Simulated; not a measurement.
# Li2LaF8Lu, r2SCAN: a self-consistent calculation at fixed positions

Program: an electronic-structure code (development build), plane waves with its own PAW datasets. The cell is a known structure type with other elements put in, at an estimated volume. It was generated, and needn't be a real material.

## Input

Lengths are in Å, energies in eV and positions fractional. Keys for the starting density, mixing and convergence are left out.

```yaml
crystal:
  lattice:
    - [0.0, 5.242297, 0.0]
    - [5.242297, 0.0, 0.0]
    - [2.621148, 2.621148, -5.402554]
  atoms:
    - { symbol: Li, position: [0.5, 0.5, 0.0] }
    - { symbol: La, position: [0.0, 0.0, 0.0] }
    - { symbol: F, position: [0.557, 0.6979, 0.1796] }
    - { symbol: F, position: [0.3021, 0.7366, 0.8204] }
    - { symbol: F, position: [0.2634, 0.1225, 0.1796] }
    - { symbol: F, position: [0.8775, 0.443, 0.8204] }
    - { symbol: F, position: [0.0072, 0.609, 0.3592] }
    - { symbol: F, position: [0.391, 0.3664, 0.6408] }
    - { symbol: F, position: [0.6336, 0.0318, 0.3592] }
    - { symbol: F, position: [0.9682, 0.9928, 0.6408] }
    - { symbol: Lu, position: [0.25, 0.75, 0.5] }
    - { symbol: Li, position: [0.75, 0.25, 0.5] }
kpoints:
  mp_grid: { grid: [4, 4, 4], shift: [0.0, 0.0, 0.0] }
magnetization:
  spin_polarized: false
scf:
  occupations: { method: fermi_dirac }
  lower_state_search: "off"
hamiltonian:
  pseudopotentials: { kind: paw }
  xc: r2scan
basis:
  ecutwfc: 500
```

## Result

- Free energy: -27921.2098 eV per cell, -2326.7675 eV per atom (its zero depends on the PAW datasets)
- Energy extrapolated to zero smearing: -27921.2098 eV per cell
- Valence electrons: 98
- k-points at the start of the run: 14
- Spin: not polarised

Electrons near each atom are the smooth valence density's integral over a sphere (radii in Å: Li 1.40, La 1.40, F 0.96, Lu 1.40). The spheres may overlap, only waves up to 11 Å⁻¹ are summed, and the values aren't ionic charges.

| Atom | Electrons |
|---|---|
| Li 1 | 3.39 |
| La 2 | 8.17 |
| F 3 | 6.79 |
| F 4 | 6.79 |
| F 5 | 6.79 |
| F 6 | 6.79 |
| F 7 | 6.79 |
| F 8 | 6.79 |
| F 9 | 6.79 |
| F 10 | 6.79 |
| Lu 11 | 23.27 |
| Li 12 | 3.36 |

Long-wave Fourier components of the smooth valence density, as its integral over the cell times exp(-iG·r), in electrons:

| h k l | d, Å | Re | Im |
|---|---|---|---|
| 0 0 1 | 5.403 | -19.5 | 0.00 |
| 0 1 0 | 4.716 | 3.98 | 22.6 |
| 1 0 0 | 4.716 | 3.98 | -22.6 |
| 0 1 1 | 4.716 | 3.98 | -22.6 |
| 1 0 1 | 4.716 | 3.98 | 22.6 |
| 1 1 1 | 3.707 | -14.8 | 0.00 |
| 1 -1 0 | 3.707 | -14.8 | 0.00 |
| 1 1 2 | 3.057 | 22.6 | 0.16 |
| 1 1 0 | 3.057 | 22.6 | -0.16 |
| 1 -1 1 | 3.057 | 22.6 | -0.16 |
| 1 -1 -1 | 3.057 | 22.6 | 0.16 |
| 0 1 2 | 2.969 | -4.10 | 5.66 |
| 0 1 -1 | 2.969 | -4.10 | -5.66 |
| 1 0 2 | 2.969 | -4.10 | -5.66 |

This state isn't known to be the ground state.
